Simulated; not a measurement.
# Rh3Bi, r2SCAN: a self-consistent calculation at fixed positions

Program: an electronic-structure code (development build), plane waves with its own PAW datasets. The cell is a known structure type with other elements put in, then strained and with its atoms displaced. It was generated, and needn't be a real material.

## Input

Lengths are in Å, energies in eV and positions fractional. Keys for the starting density, mixing and convergence are left out.

```yaml
crystal:
  lattice:
    - [4.153832, -0.02012, -0.016333]
    - [-0.02012, 4.206199, -0.008029]
    - [-0.016333, -0.008029, 4.234605]
  atoms:
    - { symbol: Rh, position: [0.011892, 0.537367, 0.498703] }
    - { symbol: Rh, position: [0.479002, 0.017148, 0.507335] }
    - { symbol: Rh, position: [0.491477, 0.474486, 0.002083] }
    - { symbol: Bi, position: [0.970008, 0.012689, 0.028641] }
kpoints:
  mp_grid: { grid: [4, 4, 4], shift: [0.5, 0.0, 0.0] }
magnetization:
  spin_polarized: false
scf:
  occupations: { method: cold, width: 0.1297 }
  lower_state_search: "off"
hamiltonian:
  pseudopotentials: { kind: paw }
  xc: r2scan
basis:
  ecutwfc: 500
```

## Result

- Free energy: -31656.1093 eV per cell, -7914.0273 eV per atom (its zero depends on the PAW datasets)
- Energy extrapolated to zero smearing: -31656.1112 eV per cell
- Valence electrons: 66
- k-points at the start of the run: 32
- Spin: not polarised

Electrons near each atom are the smooth valence density's integral over a sphere (radii in Å: Rh 1.40, Bi 1.40). The spheres may overlap, only waves up to 11 Å⁻¹ are summed, and the values aren't ionic charges.

| Atom | Electrons |
|---|---|
| Rh 1 | 16.06 |
| Rh 2 | 16.07 |
| Rh 3 | 16.07 |
| Bi 4 | 12.84 |

Long-wave Fourier components of the smooth valence density, as its integral over the cell times exp(-iG·r), in electrons:

| h k l | d, Å | Re | Im |
|---|---|---|---|
| 0 0 1 | 4.234 | -3.01 | -1.56 |
| 0 1 0 | 4.206 | -2.44 | -1.30 |
| 1 0 0 | 4.154 | -2.95 | -1.49 |
| 0 1 -1 | 2.990 | -3.01 | -3.01 |
| 0 1 1 | 2.978 | -3.12 | -4.35 |
| 1 0 -1 | 2.977 | -3.47 | 4.88 |
| 1 -1 0 | 2.970 | -2.73 | -3.32 |
| 1 0 1 | 2.954 | -2.84 | 1.26 |
| 1 1 0 | 2.941 | -2.61 | 6.06 |
| 1 -1 -1 | 2.435 | 31.0 | 5.55 |
| 1 -1 1 | 2.428 | 31.6 | 2.62 |
| 1 1 -1 | 2.425 | 31.0 | 1.55 |
| 1 1 1 | 2.406 | 31.1 | -1.43 |
| 0 0 2 | 2.117 | 26.3 | -2.43 |

This state isn't known to be the ground state.
